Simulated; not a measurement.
# CuRb3O8C, a composed functional: a self-consistent calculation at fixed positions

Program: an electronic-structure code (development build), plane waves with its own PAW datasets. The cell is a known structure type with other elements put in, at an estimated volume. It was generated, and needn't be a real material.

## Input

Lengths are in Å, energies in eV and positions fractional. Keys for the starting density, mixing and convergence are left out.

```yaml
crystal:
  lattice:
    - [4.62680754, 4.779492, 0.0]
    - [4.62680754, -4.779492, 0.0]
    - [3.12720742, 0.0, -4.83577466]
  atoms:
    - { symbol: Cu, position: [0.41528, 0.41528, 0.79619] }
    - { symbol: Rb, position: [0.0055, 0.0055, 0.7153] }
    - { symbol: Rb, position: [0.77035, 0.33365, 0.15714] }
    - { symbol: Rb, position: [0.33365, 0.77035, 0.15714] }
    - { symbol: O, position: [0.3083, 0.3083, 0.1407] }
    - { symbol: O, position: [0.6639, 0.6639, 0.7278] }
    - { symbol: O, position: [0.6616, 0.6616, 0.3377] }
    - { symbol: O, position: [0.9232, 0.9232, 0.304] }
    - { symbol: O, position: [0.4437, 0.1649, 0.7023] }
    - { symbol: O, position: [0.1649, 0.4437, 0.7023] }
    - { symbol: O, position: [0.6468, 0.232, 0.7336] }
    - { symbol: O, position: [0.232, 0.6468, 0.7336] }
    - { symbol: C, position: [0.7554, 0.7554, 0.446] }
kpoints:
  mp_grid: { grid: [3, 3, 4], shift: [0.5, 0.5, 0.0] }
magnetization:
  spin_polarized: false
scf:
  occupations: { method: fermi_dirac, width: 0.0238 }
  lower_state_search: "off"
hamiltonian:
  pseudopotentials: { kind: paw }
  xc: { exchange: { b88: 0.25, rpw86: 0.75 }, correlation: pbe }
basis:
  ecutwfc: 420
```

## Result

- Free energy: -21363.0580 eV per cell, -1643.3122 eV per atom (its zero depends on the PAW datasets)
- Energy extrapolated to zero smearing: -21363.0328 eV per cell
- Valence electrons: 98
- k-points at the start of the run: 14
- Spin: not polarised

Electrons near each atom are the smooth valence density's integral over a sphere (radii in Å: Cu 1.40, Rb 1.40, O 0.95, C 1.06). The spheres may overlap, only waves up to 11 Å⁻¹ are summed, and the values aren't ionic charges.

| Atom | Electrons |
|---|---|
| Cu 1 | 19.79 |
| Rb 2 | 7.46 |
| Rb 3 | 7.49 |
| Rb 4 | 7.49 |
| O 5 | 5.57 |
| O 6 | 5.81 |
| O 7 | 5.85 |
| O 8 | 5.87 |
| O 9 | 5.55 |
| O 10 | 5.55 |
| O 11 | 5.55 |
| O 12 | 5.55 |
| C 13 | 5.53 |

Long-wave Fourier components of the smooth valence density, as its integral over the cell times exp(-iG·r), in electrons:

| h k l | d, Å | Re | Im |
|---|---|---|---|
| 0 1 0 | 6.030 | -18.5 | -5.81 |
| 1 0 0 | 6.030 | -18.5 | -5.81 |
| 0 1 1 | 4.917 | 7.95 | -23.6 |
| 1 0 1 | 4.917 | 7.95 | -23.6 |
| 0 0 1 | 4.836 | 1.59 | 22.6 |
| 1 -1 0 | 4.779 | 24.8 | 0.00 |
| 1 1 1 | 4.419 | -16.8 | 7.08 |
| 1 1 0 | 3.885 | 13.3 | 18.5 |
| 1 -1 1 | 3.399 | -4.19 | 8.56 |
| 1 -1 -1 | 3.399 | -4.19 | -8.56 |
| 0 2 1 | 3.245 | 3.13 | 23.7 |
| 2 0 1 | 3.245 | 3.13 | 23.7 |
| 0 1 -1 | 3.175 | -18.1 | 5.07 |
| 1 0 -1 | 3.175 | -18.1 | 5.07 |

This state isn't known to be the ground state.
